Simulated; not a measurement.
# Rh2PtCaB2, PBEsol: a self-consistent calculation at fixed positions

Program: an electronic-structure code (development build), plane waves with its own PAW datasets. The cell is a crystal's, with a point defect. It was generated, and needn't be a real material.

## Input

Lengths are in Å, energies in eV and positions fractional. Keys for the starting density, mixing and convergence are left out.

```yaml
crystal:
  lattice:
    - [5.62875, -0.038643, -0.016064]
    - [-2.847841, 4.839514, 0.007727]
    - [-0.008447, -0.000185, 2.963651]
  atoms:
    - { symbol: Rh, position: [0.496414, 0.041617, 0.94038] }
    - { symbol: Rh, position: [0.518961, 0.494752, 0.037068] }
    - { symbol: Pt, position: [0.017289, 0.510143, 0.021042] }
    - { symbol: Ca, position: [0.038988, 0.022291, 0.482145] }
    - { symbol: B, position: [0.327444, 0.654226, 0.554614] }
    - { symbol: B, position: [0.673473, 0.347939, 0.578332] }
kpoints:
  mp_grid: { grid: [4, 4, 6], shift: [0.0, 0.5, 0.5] }
magnetization:
  spin_polarized: false
scf:
  occupations: { method: fermi_dirac, width: 0.0583 }
  lower_state_search: "off"
hamiltonian:
  pseudopotentials: { kind: paw }
  xc: pbesol
basis:
  ecutwfc: 420
```

## Result

- Free energy: -27162.5935 eV per cell, -4527.0989 eV per atom (its zero depends on the PAW datasets)
- Energy extrapolated to zero smearing: -27162.5785 eV per cell
- Valence electrons: 68
- k-points at the start of the run: 48
- Spin: not polarised

Electrons near each atom are the smooth valence density's integral over a sphere (radii in Å: Rh 1.40, Pt 1.40, Ca 1.40, B 1.15). The spheres may overlap, only waves up to 11 Å⁻¹ are summed, and the values aren't ionic charges.

| Atom | Electrons |
|---|---|
| Rh 1 | 16.76 |
| Rh 2 | 16.70 |
| Pt 3 | 17.42 |
| Ca 4 | 8.61 |
| B 5 | 3.01 |
| B 6 | 3.59 |

Long-wave Fourier components of the smooth valence density, as its integral over the cell times exp(-iG·r), in electrons:

| h k l | d, Å | Re | Im |
|---|---|---|---|
| 1 -1 0 | 4.890 | -8.65 | -6.29 |
| 1 0 0 | 4.832 | -8.14 | -2.10 |
| 0 1 0 | 4.820 | -9.96 | -4.26 |
| 0 0 1 | 2.964 | 22.8 | 0.59 |
| 2 -1 0 | 2.814 | -2.96 | 5.54 |
| 1 -2 0 | 2.807 | -0.85 | -3.01 |
| 1 1 0 | 2.774 | -2.63 | 1.32 |
| 1 -1 -1 | 2.540 | -13.1 | 2.21 |
| 1 0 -1 | 2.532 | -12.0 | 4.45 |
| 1 -1 1 | 2.529 | -11.4 | -7.90 |
| 0 1 -1 | 2.525 | -14.2 | -6.77 |
| 0 1 1 | 2.524 | -12.3 | 4.17 |
| 1 0 1 | 2.521 | -12.1 | -2.32 |
| 2 -2 0 | 2.445 | 27.6 | 0.31 |

This state isn't known to be the ground state.
